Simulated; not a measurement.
# Zn8As4O20, PBE: a self-consistent calculation at fixed positions

Program: an electronic-structure code (development build), plane waves with its own PAW datasets. The cell is disordered. It was generated, and needn't be a real material.

## Input

Lengths are in Å, energies in eV and positions fractional. Keys for the starting density, mixing and convergence are left out.

```yaml
crystal:
  lattice:
    - [8.148492, -0.170831, -0.641784]
    - [2.360839, 6.573698, -0.666716]
    - [-0.069495, -0.178975, 8.18072]
  atoms:
    - { symbol: Zn, position: [0.423397, 0.152937, 0.432764] }
    - { symbol: Zn, position: [0.134543, 0.371215, 0.227301] }
    - { symbol: Zn, position: [0.89077, 0.6083, 0.95394] }
    - { symbol: Zn, position: [0.133482, 0.208353, 0.888363] }
    - { symbol: Zn, position: [0.249512, 0.563468, 0.948996] }
    - { symbol: Zn, position: [0.127224, 0.910253, 0.187251] }
    - { symbol: Zn, position: [0.470582, 0.193154, 0.789197] }
    - { symbol: Zn, position: [0.927386, 0.758819, 0.646514] }
    - { symbol: As, position: [0.770243, 0.451929, 0.547879] }
    - { symbol: As, position: [0.665683, 0.50777, 0.185451] }
    - { symbol: As, position: [0.555306, 0.612756, 0.83607] }
    - { symbol: As, position: [0.873486, 0.753568, 0.29473] }
    - { symbol: O, position: [0.9157, 0.217798, 0.082947] }
    - { symbol: O, position: [0.705042, 0.084396, 0.594368] }
    - { symbol: O, position: [0.245962, 0.667402, 0.672389] }
    - { symbol: O, position: [0.020007, 0.956806, 0.463467] }
    - { symbol: O, position: [0.400647, 0.067723, 0.134116] }
    - { symbol: O, position: [0.80081, 0.306581, 0.856216] }
    - { symbol: O, position: [0.476947, 0.30362, 0.089151] }
    - { symbol: O, position: [0.465189, 0.456105, 0.582891] }
    - { symbol: O, position: [0.350327, 0.552268, 0.242087] }
    - { symbol: O, position: [0.720138, 0.146643, 0.177346] }
    - { symbol: O, position: [0.418395, 0.774003, 0.087872] }
    - { symbol: O, position: [0.544913, 0.865282, 0.599498] }
    - { symbol: O, position: [0.655099, 0.897686, 0.080161] }
    - { symbol: O, position: [0.496527, 0.648892, 0.42767] }
    - { symbol: O, position: [0.918409, 0.202928, 0.331677] }
    - { symbol: O, position: [0.342353, 0.916211, 0.748284] }
    - { symbol: O, position: [0.934986, 0.139114, 0.664142] }
    - { symbol: O, position: [0.178427, 0.150865, 0.589152] }
    - { symbol: O, position: [0.974812, 0.937507, 0.914476] }
    - { symbol: O, position: [0.276706, 0.850419, 0.508452] }
kpoints:
  mp_grid: { grid: [3, 3, 3], shift: [0.5, 0.5, 0.0] }
magnetization:
  spin_polarized: false
scf:
  occupations: { method: fermi_dirac, width: 0.0107 }
  lower_state_search: "off"
hamiltonian:
  pseudopotentials: { kind: paw }
  xc: pbe
basis:
  ecutwfc: 420
```

## Result

- Free energy: -57250.3264 eV per cell, -1789.0727 eV per atom (its zero depends on the PAW datasets)
- Energy extrapolated to zero smearing: -57250.3201 eV per cell
- Valence electrons: 276
- k-points at the start of the run: 14
- Spin: not polarised

Electrons near each atom are the smooth valence density's integral over a sphere (radii in Å: Zn 1.40, As 1.40, O 0.95). The spheres may overlap, only waves up to 11 Å⁻¹ are summed, and the values aren't ionic charges.

| Atom | Electrons |
|---|---|
| Zn 1 | 10.66 |
| Zn 2 | 10.81 |
| Zn 3 | 10.87 |
| Zn 4 | 10.77 |
| Zn 5 | 10.86 |
| Zn 6 | 10.70 |
| Zn 7 | 10.69 |
| Zn 8 | 10.77 |
| As 9 | 13.40 |
| As 10 | 13.47 |
| As 11 | 13.46 |
| As 12 | 13.60 |
| O 13 | 5.27 |
| O 14 | 5.28 |
| O 15 | 5.25 |
| O 16 | 5.26 |
| O 17 | 5.24 |
| O 18 | 5.30 |
| O 19 | 5.27 |
| O 20 | 5.29 |
| O 21 | 5.29 |
| O 22 | 5.21 |
| O 23 | 5.34 |
| O 24 | 5.25 |
| O 25 | 5.24 |
| O 26 | 5.25 |
| O 27 | 5.29 |
| O 28 | 5.27 |
| O 29 | 5.22 |
| O 30 | 5.26 |
| O 31 | 5.29 |
| O 32 | 5.15 |

Long-wave Fourier components of the smooth valence density, as its integral over the cell times exp(-iG·r), in electrons:

| h k l | d, Å | Re | Im |
|---|---|---|---|
| 0 0 1 | 8.115 | 7.78 | -2.06 |
| 1 0 0 | 7.726 | -2.56 | 6.04 |
| 0 1 0 | 6.609 | -9.22 | 3.05 |
| 1 1 0 | 6.058 | 12.2 | -16.6 |
| 1 0 -1 | 5.745 | -1.07 | 1.71 |
| 1 0 1 | 5.457 | 7.05 | -16.0 |
| 0 1 -1 | 5.383 | -16.1 | -4.27 |
| 1 1 -1 | 5.183 | -8.81 | -1.30 |
| 0 1 1 | 4.900 | -15.3 | 0.04 |
| 1 1 1 | 4.581 | 0.04 | 3.42 |
| 1 -1 0 | 4.384 | 19.7 | -20.6 |
| 0 0 2 | 4.057 | -6.72 | -19.9 |
| 2 1 0 | 3.919 | 9.71 | 4.56 |
| 1 -1 1 | 3.914 | 0.87 | 11.2 |

This state isn't known to be the ground state.
